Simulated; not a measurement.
# Ga4F6, r2SCAN: a self-consistent calculation at fixed positions

Program: an electronic-structure code (development build), plane waves with its own PAW datasets. The cell is a known structure type with other elements put in, at an estimated volume. It was generated, and needn't be a real material.

## Input

Lengths are in Å, energies in eV and positions fractional. Keys for the starting density, mixing and convergence are left out.

```yaml
crystal:
  lattice:
    - [2.489177, -1.704374, -4.402747]
    - [0.0, 3.016757, -4.402747]
    - [3.232623, 1.704374, 4.402747]
  atoms:
    - { symbol: Ga, position: [0.1, 0.1, 0.3] }
    - { symbol: Ga, position: [0.4, 0.4, 0.2] }
    - { symbol: Ga, position: [0.9, 0.9, 0.7] }
    - { symbol: Ga, position: [0.6, 0.6, 0.8] }
    - { symbol: F, position: [0.7, 0.8, 0.75] }
    - { symbol: F, position: [0.25, 0.7, 0.75] }
    - { symbol: F, position: [0.8, 0.25, 0.75] }
    - { symbol: F, position: [0.3, 0.2, 0.25] }
    - { symbol: F, position: [0.75, 0.3, 0.25] }
    - { symbol: F, position: [0.2, 0.75, 0.25] }
kpoints:
  mp_grid: { grid: [4, 4, 4], shift: [0.0, 0.0, 0.0] }
magnetization:
  spin_polarized: false
scf:
  occupations: { method: fermi_dirac, width: 0.0138 }
  lower_state_search: "off"
hamiltonian:
  pseudopotentials: { kind: paw }
  xc: r2scan
basis:
  ecutwfc: 500
```

## Result

- Free energy: -19997.0890 eV per cell, -1999.7089 eV per atom (its zero depends on the PAW datasets)
- Energy extrapolated to zero smearing: -19997.0883 eV per cell
- Valence electrons: 94
- k-points at the start of the run: 13
- Spin: not polarised

Electrons near each atom are the smooth valence density's integral over a sphere (radii in Å: Ga 1.40, F 0.96). The spheres may overlap, only waves up to 11 Å⁻¹ are summed, and the values aren't ionic charges.

| Atom | Electrons |
|---|---|
| Ga 1 | 15.95 |
| Ga 2 | 15.95 |
| Ga 3 | 15.95 |
| Ga 4 | 15.95 |
| F 5 | 7.14 |
| F 6 | 7.14 |
| F 7 | 7.14 |
| F 8 | 7.14 |
| F 9 | 7.14 |
| F 10 | 7.14 |

Long-wave Fourier components of the smooth valence density, as its integral over the cell times exp(-iG·r), in electrons:

| h k l | d, Å | Re | Im |
|---|---|---|---|
| 1 1 0 | 3.895 | 23.0 | 0.00 |
| 0 1 -1 | 3.895 | 23.0 | 0.00 |
| 1 0 -1 | 3.895 | 23.0 | 0.00 |
| 0 1 1 | 2.848 | -37.7 | 0.00 |
| 1 0 1 | 2.848 | -37.7 | 0.00 |
| 1 1 -2 | 2.848 | -37.7 | 0.00 |
| 1 2 -1 | 2.669 | 23.1 | 0.00 |
| 1 -1 0 | 2.669 | 23.1 | 0.00 |
| 2 1 -1 | 2.669 | 23.1 | 0.00 |
| 0 0 2 | 2.411 | -54.0 | 0.00 |
| 1 2 0 | 2.335 | -11.2 | 0.00 |
| 1 2 -2 | 2.335 | 11.2 | 0.00 |
| 1 -1 1 | 2.335 | -11.2 | 0.00 |
| 2 1 0 | 2.335 | 11.2 | 0.00 |

This state isn't known to be the ground state.
